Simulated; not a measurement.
# Cu2Ag2S2, HSE06: a self-consistent calculation at fixed positions

Program: an electronic-structure code (development build), plane waves with its own PAW datasets. The cell is a known structure type with other elements put in, then strained and with its atoms displaced. It was generated, and needn't be a real material.

## Input

Lengths are in Å, energies in eV and positions fractional. Keys for the starting density, mixing and convergence are left out.

```yaml
crystal:
  lattice:
    - [4.066306, -0.001447, -0.001121]
    - [-0.001435, 4.037103, 0.002177]
    - [-0.001723, 0.003376, 6.258683]
  atoms:
    - { symbol: Cu, position: [0.265001, 0.774799, 0.136856], spin: 1.0 }
    - { symbol: Cu, position: [0.754619, 0.247837, 0.885243], spin: 1.0 }
    - { symbol: Ag, position: [0.252924, 0.252358, 0.489714] }
    - { symbol: Ag, position: [0.784002, 0.768522, 0.530975] }
    - { symbol: S, position: [0.243903, 0.219588, 0.892825] }
    - { symbol: S, position: [0.800036, 0.707817, 0.132606] }
kpoints:
  mp_grid: { grid: [3, 3, 2], shift: [0, 0, 0] }
magnetization:
  spin_polarized: true
scf:
  occupations: { method: fermi_dirac }
hamiltonian:
  pseudopotentials: { kind: paw }
  xc: hse06
basis:
  ecutwfc: 420
```

## Result

The hybrid ran on the mesh above. Its free energy and density were then corrected to a 5×5×3 mesh, by adding the change that a PBE run showed between the two meshes.

- Free energy: -30239.2100 eV per cell, -5039.8683 eV per atom (its zero depends on the PAW datasets)
- Valence electrons: 88
- k-points at the start of the run: 10
- Spin: collinear, with every site's spin moment under 0.01 μB

Electrons near each atom are the smooth valence density's integral over a sphere (radii in Å: Cu 1.40, Ag 1.40, S 1.32). The spheres may overlap, only waves up to 11 Å⁻¹ are summed, and the values aren't ionic charges.

| Atom | Electrons |
|---|---|
| Cu 1 | 19.18 |
| Cu 2 | 19.13 |
| Ag 3 | 17.99 |
| Ag 4 | 18.00 |
| S 5 | 5.78 |
| S 6 | 5.83 |

Long-wave Fourier components of the smooth valence density, as the integral over the cell of the density times exp(-iG·r), in electrons:

| h k l | d, Å | Re | Im |
|---|---|---|---|
| 0 0 1 | 6.259 | -1.72 | -0.11 |
| 1 0 0 | 4.066 | 3.21 | -0.46 |
| 0 1 0 | 4.037 | 3.99 | -0.36 |
| 1 0 -1 | 3.411 | 18.4 | 0.34 |
| 1 0 1 | 3.409 | -23.3 | 2.91 |
| 0 1 1 | 3.394 | 22.6 | -2.01 |
| 0 1 -1 | 3.391 | -22.1 | -1.36 |
| 0 0 2 | 3.129 | 24.9 | -3.26 |
| 1 -1 0 | 2.866 | 0.18 | -3.23 |
| 1 1 0 | 2.864 | -0.32 | 0.16 |
| 1 -1 -1 | 2.607 | -37.3 | -2.73 |
| 1 -1 1 | 2.605 | -40.2 | 2.78 |
| 1 1 1 | 2.605 | 35.0 | -8.68 |
| 1 1 -1 | 2.604 | 40.5 | -4.51 |

This state isn't known to be the ground state.
